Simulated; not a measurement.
# O6Ba2MoCo, PBE with spin-orbit coupling: a self-consistent calculation at fixed positions

Program: an electronic-structure code (development build), plane waves with its own PAW datasets. The cell is strained, with displaced atoms. It was generated, and needn't be a real material.

## Input

Lengths are in Å, energies in eV and positions fractional. Keys for the starting density, mixing and convergence are left out.

```yaml
crystal:
  lattice:
    - [-6.7e-05, 4.061651, 4.074995]
    - [4.049186, 0.011817, 4.063111]
    - [4.061798, 4.062379, -0.000795]
  atoms:
    - { symbol: O, position: [0.744362, 0.271074, 0.268169] }
    - { symbol: O, position: [0.275199, 0.741951, 0.268009] }
    - { symbol: O, position: [0.26902, 0.744807, 0.708351] }
    - { symbol: O, position: [0.724465, 0.251355, 0.756971] }
    - { symbol: O, position: [0.245229, 0.270198, 0.751169] }
    - { symbol: O, position: [0.761273, 0.725888, 0.262245] }
    - { symbol: Ba, position: [0.242872, 0.263132, 0.238447] }
    - { symbol: Ba, position: [0.733901, 0.773267, 0.757503] }
    - { symbol: Mo, position: [0.495604, 0.489506, 0.483387] }
    - { symbol: Co, position: [0.996158, 0.000739, 0.999706] }
kpoints:
  mp_grid: { grid: [4, 4, 4], shift: [0.5, 0.0, 0.0] }
magnetization:
  noncollinear: true
  spin_orbit: true
scf:
  occupations: { method: gaussian, width: 0.0107 }
hamiltonian:
  pseudopotentials: { kind: paw_fr }
  xc: pbe
basis:
  ecutwfc: 420
```

## Result

- Free energy: -25402.3414 eV per cell, -2540.2341 eV per atom (its zero depends on the PAW datasets)
- Energy extrapolated to zero smearing: -25402.3410 eV per cell
- Valence electrons: 87
- k-points at the start of the run: 32
- Spin: spinor wavefunctions, with every site's spin moment under 0.01 μB

Electrons near each atom are the smooth valence density's integral over a sphere (radii in Å: O 0.95, Ba 1.40, Mo 1.40, Co 1.39). The spheres may overlap, only waves up to 11 Å⁻¹ are summed, and the values aren't ionic charges.

| Atom | Electrons |
|---|---|
| O 1 | 5.79 |
| O 2 | 5.78 |
| O 3 | 5.67 |
| O 4 | 5.66 |
| O 5 | 5.70 |
| O 6 | 5.66 |
| Ba 7 | 7.42 |
| Ba 8 | 7.42 |
| Mo 9 | 14.09 |
| Co 10 | 16.41 |

Long-wave Fourier components of the smooth valence density, as its integral over the cell times exp(-iG·r), in electrons:

| h k l | d, Å | Re | Im |
|---|---|---|---|
| 0 0 1 | 4.694 | 2.30 | -1.03 |
| 1 0 0 | 4.693 | 1.92 | 0.10 |
| 1 1 1 | 4.693 | -0.73 | -1.33 |
| 0 1 0 | 4.675 | 1.98 | -0.73 |
| 1 1 0 | 4.069 | 23.2 | 0.98 |
| 1 0 1 | 4.056 | 23.4 | 1.18 |
| 0 1 1 | 4.056 | 23.7 | 1.52 |
| 1 0 -1 | 2.877 | 17.2 | 1.59 |
| 2 1 1 | 2.877 | 17.2 | 3.03 |
| 1 1 2 | 2.872 | 17.4 | 2.23 |
| 0 1 -1 | 2.869 | 16.9 | -3.58 |
| 1 2 1 | 2.868 | 17.0 | 1.80 |
| 1 -1 0 | 2.863 | 16.9 | 1.07 |
| 2 1 0 | 2.456 | 2.90 | -0.25 |

This state isn't known to be the ground state.
